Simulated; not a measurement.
# O6Cd2Sn2, a composed functional: a self-consistent calculation at fixed positions

Program: an electronic-structure code (development build), plane waves with its own PAW datasets. The cell is a known structure type with other elements put in, at an estimated volume. It was generated, and needn't be a real material.

## Input

Lengths are in Å, energies in eV and positions fractional. Keys for the starting density, mixing and convergence are left out.

```yaml
crystal:
  lattice:
    - [2.636007, 4.565697, 0.0]
    - [-2.636007, 4.565697, 0.0]
    - [0.0, -3.043795, 5.146417]
  atoms:
    - { symbol: O, position: [0.5621, 0.9638, 0.7149] }
    - { symbol: O, position: [0.189, 0.5621, 0.7149] }
    - { symbol: O, position: [0.9638, 0.189, 0.7149] }
    - { symbol: O, position: [0.4379, 0.0362, 0.2851] }
    - { symbol: O, position: [0.811, 0.4379, 0.2851] }
    - { symbol: O, position: [0.0362, 0.811, 0.2851] }
    - { symbol: Cd, position: [0.36694, 0.36694, 0.10082] }
    - { symbol: Cd, position: [0.63306, 0.63306, 0.89918] }
    - { symbol: Sn, position: [0.15927, 0.15927, 0.47781] }
    - { symbol: Sn, position: [0.84073, 0.84073, 0.52219] }
kpoints:
  mp_grid: { grid: [4, 4, 4], shift: [0.0, 0.0, 0.0] }
magnetization:
  spin_polarized: false
scf:
  occupations: { method: fermi_dirac }
  lower_state_search: "off"
hamiltonian:
  pseudopotentials: { kind: paw }
  xc: { exchange: { b88: 0.3, rpw86: 0.7 }, correlation: pbesol }
basis:
  ecutwfc: 420
```

## Result

- Free energy: -32188.5213 eV per cell, -3218.8521 eV per atom (its zero depends on the PAW datasets)
- Energy extrapolated to zero smearing: -32188.5212 eV per cell
- Valence electrons: 104
- k-points at the start of the run: 14
- Spin: not polarised

Electrons near each atom are the smooth valence density's integral over a sphere (radii in Å: O 0.95, Cd 1.40, Sn 1.40). The spheres may overlap, only waves up to 11 Å⁻¹ are summed, and the values aren't ionic charges.

| Atom | Electrons |
|---|---|
| O 1 | 5.81 |
| O 2 | 5.81 |
| O 3 | 5.81 |
| O 4 | 5.81 |
| O 5 | 5.81 |
| O 6 | 5.81 |
| Cd 7 | 18.64 |
| Cd 8 | 18.64 |
| Sn 9 | 13.38 |
| Sn 10 | 13.38 |

Long-wave Fourier components of the smooth valence density, as its integral over the cell times exp(-iG·r), in electrons:

| h k l | d, Å | Re | Im |
|---|---|---|---|
| 0 0 1 | 5.146 | -1.68 | 0.00 |
| 0 1 0 | 4.378 | -6.04 | 0.00 |
| 1 1 -1 | 4.378 | -6.04 | 0.00 |
| 1 0 0 | 4.378 | -6.04 | 0.00 |
| 0 1 -1 | 3.930 | -15.4 | 0.00 |
| 1 1 0 | 3.930 | -15.4 | 0.00 |
| 1 0 -1 | 3.930 | -15.4 | 0.00 |
| 0 1 1 | 2.948 | -34.4 | 0.00 |
| 1 0 1 | 2.948 | -34.4 | 0.00 |
| 1 1 -2 | 2.948 | -34.4 | 0.00 |
| 1 2 -1 | 2.636 | 27.7 | 0.00 |
| 1 -1 0 | 2.636 | 27.7 | 0.00 |
| 2 1 -1 | 2.636 | 27.7 | 0.00 |
| 0 0 2 | 2.573 | -1.14 | 0.00 |

This state isn't known to be the ground state.
